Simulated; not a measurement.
# In6MoB2, a composed functional: a self-consistent calculation at fixed positions

Program: an electronic-structure code (development build), plane waves with its own PAW datasets. The cell is a known structure type with other elements put in, at an estimated volume. It was generated, and needn't be a real material.

## Input

Lengths are in Å, energies in eV and positions fractional. Keys for the starting density, mixing and convergence are left out.

```yaml
crystal:
  lattice:
    - [3.686303, 6.384862, 0.0]
    - [-3.686303, 6.384862, 0.0]
    - [0.0, 0.0, 3.960859]
  atoms:
    - { symbol: In, position: [0.2407, 0.7593, 0.0] }
    - { symbol: In, position: [0.7593, 0.0, 0.0] }
    - { symbol: In, position: [0.0, 0.2407, 0.0] }
    - { symbol: Mo, position: [0.0, 0.0, 0.5] }
    - { symbol: In, position: [0.6041, 0.3959, 0.5] }
    - { symbol: In, position: [0.3959, 0.0, 0.5] }
    - { symbol: In, position: [0.0, 0.6041, 0.5] }
    - { symbol: B, position: [0.3333, 0.3334, 0.0] }
    - { symbol: B, position: [0.6667, 0.6666, 0.0] }
kpoints:
  mp_grid: { grid: [3, 3, 5], shift: [0.0, 0.0, 0.5] }
magnetization:
  spin_polarized: false
scf:
  occupations: { method: fermi_dirac, width: 0.0119 }
  lower_state_search: "off"
hamiltonian:
  pseudopotentials: { kind: paw }
  xc:
    exchange: { pbe: { weight: 1.0, kappa: 0.895, mu: 0.2739 } }
    correlation: pbe
basis:
  ecutwfc: 420
```

## Result

- Free energy: -39165.9387 eV per cell, -4351.7710 eV per atom (its zero depends on the PAW datasets)
- Energy extrapolated to zero smearing: -39165.9348 eV per cell
- Valence electrons: 98
- k-points at the start of the run: 12
- Spin: not polarised

Electrons near each atom are the smooth valence density's integral over a sphere (radii in Å: In 1.40, Mo 1.40, B 1.15). The spheres may overlap, only waves up to 11 Å⁻¹ are summed, and the values aren't ionic charges.

| Atom | Electrons |
|---|---|
| In 1 | 11.61 |
| In 2 | 11.61 |
| In 3 | 11.61 |
| Mo 4 | 12.93 |
| In 5 | 11.36 |
| In 6 | 11.36 |
| In 7 | 11.36 |
| B 8 | 2.17 |
| B 9 | 2.17 |

Long-wave Fourier components of the smooth valence density, as its integral over the cell times exp(-iG·r), in electrons:

| h k l | d, Å | Re | Im |
|---|---|---|---|
| 0 1 0 | 6.385 | 15.6 | 0.00 |
| 1 0 0 | 6.385 | 15.6 | 0.00 |
| 1 1 0 | 6.385 | 15.6 | 0.00 |
| 0 0 1 | 3.961 | -6.14 | 0.00 |
| 1 2 0 | 3.686 | -6.59 | -2.62 |
| 1 -1 0 | 3.686 | -6.59 | -2.62 |
| 2 1 0 | 3.686 | -6.59 | 2.62 |
| 0 1 1 | 3.366 | 3.82 | 0.00 |
| 0 1 -1 | 3.366 | 3.82 | 0.00 |
| 1 0 1 | 3.366 | 3.82 | 0.00 |
| 1 0 -1 | 3.366 | 3.82 | 0.00 |
| 1 1 1 | 3.366 | 3.82 | 0.00 |
| 1 1 -1 | 3.366 | 3.82 | 0.00 |
| 0 2 0 | 3.192 | 11.0 | 0.00 |

This state isn't known to be the ground state.
